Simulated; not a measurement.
# Ge4Er2Be8, PBE: a self-consistent calculation at fixed positions

Program: an electronic-structure code (development build), plane waves with its own PAW datasets. The cell is a known structure type with other elements put in, then strained and with its atoms displaced. It was generated, and needn't be a real material.

## Input

Lengths are in Å, energies in eV and positions fractional. Keys for the starting density, mixing and convergence are left out.

```yaml
crystal:
  lattice:
    - [6.95204, 0.050544, 0.038185]
    - [0.050544, 6.865081, 0.051531]
    - [0.020479, 0.027636, 3.723971]
  atoms:
    - { symbol: Ge, position: [0.191594, 0.796922, 0.982865] }
    - { symbol: Ge, position: [0.720838, 0.716708, 0.534817] }
    - { symbol: Ge, position: [0.780196, 0.19383, 0.982733] }
    - { symbol: Ge, position: [0.297739, 0.282418, 0.50209] }
    - { symbol: Er, position: [0.012372, 0.015004, 0.476226] }
    - { symbol: Er, position: [0.50219, 0.494602, 0.007664] }
    - { symbol: Be, position: [0.089864, 0.367789, 0.988202] }
    - { symbol: Be, position: [0.138853, 0.588173, 0.505692] }
    - { symbol: Be, position: [0.891455, 0.649049, 0.02056] }
    - { symbol: Be, position: [0.838728, 0.408699, 0.475633] }
    - { symbol: Be, position: [0.593896, 0.140591, 0.506763] }
    - { symbol: Be, position: [0.659778, 0.916737, 0.966499] }
    - { symbol: Be, position: [0.397931, 0.865052, 0.495244] }
    - { symbol: Be, position: [0.360373, 0.09782, 0.975383] }
kpoints:
  mp_grid: { grid: [3, 3, 5], shift: [0.0, 0.5, 0.0] }
magnetization:
  spin_polarized: false
scf:
  occupations: { method: fermi_dirac }
  lower_state_search: "off"
hamiltonian:
  pseudopotentials: { kind: paw }
  xc: pbe
basis:
  ecutwfc: 420
```

## Result

- Free energy: -42093.9902 eV per cell, -3006.7136 eV per atom (its zero depends on the PAW datasets)
- Energy extrapolated to zero smearing: -42093.4829 eV per cell
- Valence electrons: 116
- k-points at the start of the run: 23
- Spin: not polarised

Electrons near each atom are the smooth valence density's integral over a sphere (radii in Å: Ge 1.40, Er 1.40, Be 1.31). The spheres may overlap, only waves up to 11 Å⁻¹ are summed, and the values aren't ionic charges.

| Atom | Electrons |
|---|---|
| Ge 1 | 13.37 |
| Ge 2 | 13.44 |
| Ge 3 | 13.48 |
| Ge 4 | 13.46 |
| Er 5 | 20.34 |
| Er 6 | 20.21 |
| Be 7 | 1.92 |
| Be 8 | 1.96 |
| Be 9 | 2.13 |
| Be 10 | 2.00 |
| Be 11 | 2.15 |
| Be 12 | 2.24 |
| Be 13 | 1.92 |
| Be 14 | 2.09 |

Long-wave Fourier components of the smooth valence density, as its integral over the cell times exp(-iG·r), in electrons:

| h k l | d, Å | Re | Im |
|---|---|---|---|
| 1 0 0 | 6.951 | 0.82 | 0.06 |
| 0 1 0 | 6.864 | 2.89 | -2.43 |
| 1 1 0 | 4.920 | 33.6 | 1.46 |
| 1 -1 0 | 4.849 | 35.8 | -3.49 |
| 0 0 1 | 3.724 | 0.28 | 1.83 |
| 2 0 0 | 3.476 | -4.32 | -3.79 |
| 0 2 0 | 3.432 | -3.59 | -2.99 |
| 1 0 1 | 3.297 | -21.7 | 0.31 |
| 0 1 1 | 3.293 | -21.6 | 0.42 |
| 1 0 -1 | 3.268 | -17.2 | 3.62 |
| 0 1 -1 | 3.253 | -17.0 | 2.35 |
| 2 1 0 | 3.119 | 16.0 | -4.36 |
| 1 2 0 | 3.095 | 18.2 | -4.19 |
| 2 -1 0 | 3.083 | -19.8 | -1.41 |

This state isn't known to be the ground state.
